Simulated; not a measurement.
# Cu2Si2Sr, a composed functional: a self-consistent calculation at fixed positions

Program: an electronic-structure code (development build), plane waves with its own PAW datasets. The cell is a slab in vacuum. It was generated, and needn't be a real material.

## Input

Lengths are in Å, energies in eV and positions fractional. Keys for the starting density, mixing and convergence are left out.

```yaml
crystal:
  lattice:
    - [4.281042, 0.0, 0.0]
    - [0.050879, 4.209595, 0.0]
    - [0.0, 0.0, 14.792324]
  atoms:
    - { symbol: Cu, position: [0.161385, 0.695573, 0.294666] }
    - { symbol: Cu, position: [0.663309, 0.186677, 0.298429] }
    - { symbol: Si, position: [0.67392, 0.691839, 0.211543] }
    - { symbol: Si, position: [0.685045, 0.689495, 0.04715] }
    - { symbol: Sr, position: [0.175906, 0.185933, 0.125975] }
kpoints:
  mp_grid: { grid: [4, 4, 1], shift: [0.0, 0.5, 0.0] }
magnetization:
  spin_polarized: false
scf:
  occupations: { method: fermi_dirac }
  lower_state_search: "off"
hamiltonian:
  pseudopotentials: { kind: paw }
  xc: { exchange: rpw86, correlation: vwn5 }
basis:
  ecutwfc: 420
```

## Result

- Free energy: -18320.8627 eV per cell, -3664.1725 eV per atom (its zero depends on the PAW datasets)
- Energy extrapolated to zero smearing: -18320.8190 eV per cell
- Valence electrons: 56
- k-points at the start of the run: 8
- Spin: not polarised

Electrons near each atom are the smooth valence density's integral over a sphere (radii in Å: Cu 1.40, Si 1.40, Sr 1.40). The spheres may overlap, only waves up to 11 Å⁻¹ are summed, and the values aren't ionic charges.

| Atom | Electrons |
|---|---|
| Cu 1 | 18.35 |
| Cu 2 | 18.34 |
| Si 3 | 3.49 |
| Si 4 | 3.08 |
| Sr 5 | 8.08 |

Long-wave Fourier components of the smooth valence density, as its integral over the cell times exp(-iG·r), in electrons:

| h k l | d, Å | Re | Im |
|---|---|---|---|
| 0 0 1 | 14.792 | 0.48 | -47.5 |
| 0 0 2 | 7.396 | -30.4 | 8.09 |
| 0 0 3 | 4.931 | 20.9 | 16.8 |
| 1 0 0 | 4.281 | 1.15 | -1.62 |
| 0 1 0 | 4.210 | 1.77 | -1.47 |
| 1 0 1 | 4.112 | -0.50 | -2.99 |
| 1 0 -1 | 4.112 | 2.65 | -0.93 |
| 0 1 1 | 4.049 | -0.77 | -3.02 |
| 0 1 -1 | 4.049 | 1.61 | 0.09 |
| 1 0 2 | 3.705 | -4.27 | -1.74 |
| 1 0 -2 | 3.705 | 3.78 | 2.30 |
| 0 0 4 | 3.698 | 8.29 | -29.1 |
| 0 1 2 | 3.659 | -3.70 | -1.58 |
| 0 1 -2 | 3.659 | 2.59 | 0.21 |

This state isn't known to be the ground state.
